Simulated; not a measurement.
# Na2S4Sb2, PBE: a self-consistent calculation at fixed positions

Program: an electronic-structure code (development build), plane waves with its own PAW datasets. The cell is strained, with displaced atoms. It was generated, and needn't be a real material.

## Input

Lengths are in Å, energies in eV and positions fractional. Keys for the starting density, mixing and convergence are left out.

```yaml
crystal:
  lattice:
    - [5.472362, -0.158515, -0.21321]
    - [-0.165119, 5.776174, 0.123583]
    - [-2.68664, -2.509363, 5.558406]
  atoms:
    - { symbol: Na, position: [0.331167, 0.642605, 0.75776] }
    - { symbol: Na, position: [0.63794, 0.424351, 0.286292] }
    - { symbol: S, position: [0.221674, 0.08768, 0.647172] }
    - { symbol: S, position: [0.667825, 0.866354, 0.247836] }
    - { symbol: Sb, position: [0.12972, 0.924465, 0.277895] }
    - { symbol: Sb, position: [0.924789, 0.146137, 0.746793] }
    - { symbol: S, position: [0.155712, 0.359133, 0.243928] }
    - { symbol: S, position: [0.903409, 0.689713, 0.778556] }
kpoints:
  mp_grid: { grid: [4, 4, 3], shift: [0.5, 0.0, 0.0] }
magnetization:
  spin_polarized: false
scf:
  occupations: { method: fermi_dirac, width: 0.0211 }
  lower_state_search: "off"
hamiltonian:
  pseudopotentials: { kind: paw }
  xc: pbe
basis:
  ecutwfc: 420
```

## Result

- Free energy: -19550.5375 eV per cell, -2443.8172 eV per atom (its zero depends on the PAW datasets)
- Energy extrapolated to zero smearing: -19550.5362 eV per cell
- Valence electrons: 72
- k-points at the start of the run: 24
- Spin: not polarised

Electrons near each atom are the smooth valence density's integral over a sphere (radii in Å: Na 1.40, S 1.32, Sb 1.40). The spheres may overlap, only waves up to 11 Å⁻¹ are summed, and the values aren't ionic charges.

| Atom | Electrons |
|---|---|
| Na 1 | 8.41 |
| Na 2 | 8.39 |
| S 3 | 6.13 |
| S 4 | 5.40 |
| Sb 5 | 13.34 |
| Sb 6 | 13.40 |
| S 7 | 5.31 |
| S 8 | 5.32 |

Long-wave Fourier components of the smooth valence density, as the integral over the cell of the density times exp(-iG·r), in electrons:

| h k l | d, Å | Re | Im |
|---|---|---|---|
| 0 0 1 | 5.501 | -5.54 | -0.68 |
| 0 1 0 | 5.260 | 8.57 | 0.33 |
| 1 0 -1 | 4.979 | -0.18 | -4.97 |
| 0 1 -1 | 4.952 | -6.10 | 2.51 |
| 1 0 0 | 4.814 | 14.4 | -5.57 |
| 1 -1 0 | 4.076 | 9.65 | 0.61 |
| 1 1 -1 | 3.858 | -2.00 | 0.24 |
| 1 -1 -1 | 3.414 | 18.3 | 9.01 |
| 0 1 1 | 3.201 | -0.48 | 1.79 |
| 1 1 0 | 3.188 | 20.9 | -8.78 |
| 1 -1 1 | 3.152 | -22.5 | -0.41 |
| 1 1 -2 | 3.130 | -19.2 | -0.17 |
| 1 0 -2 | 3.106 | -6.49 | 2.68 |
| 0 1 -2 | 2.995 | 0.13 | 2.00 |

This state isn't known to be the ground state.
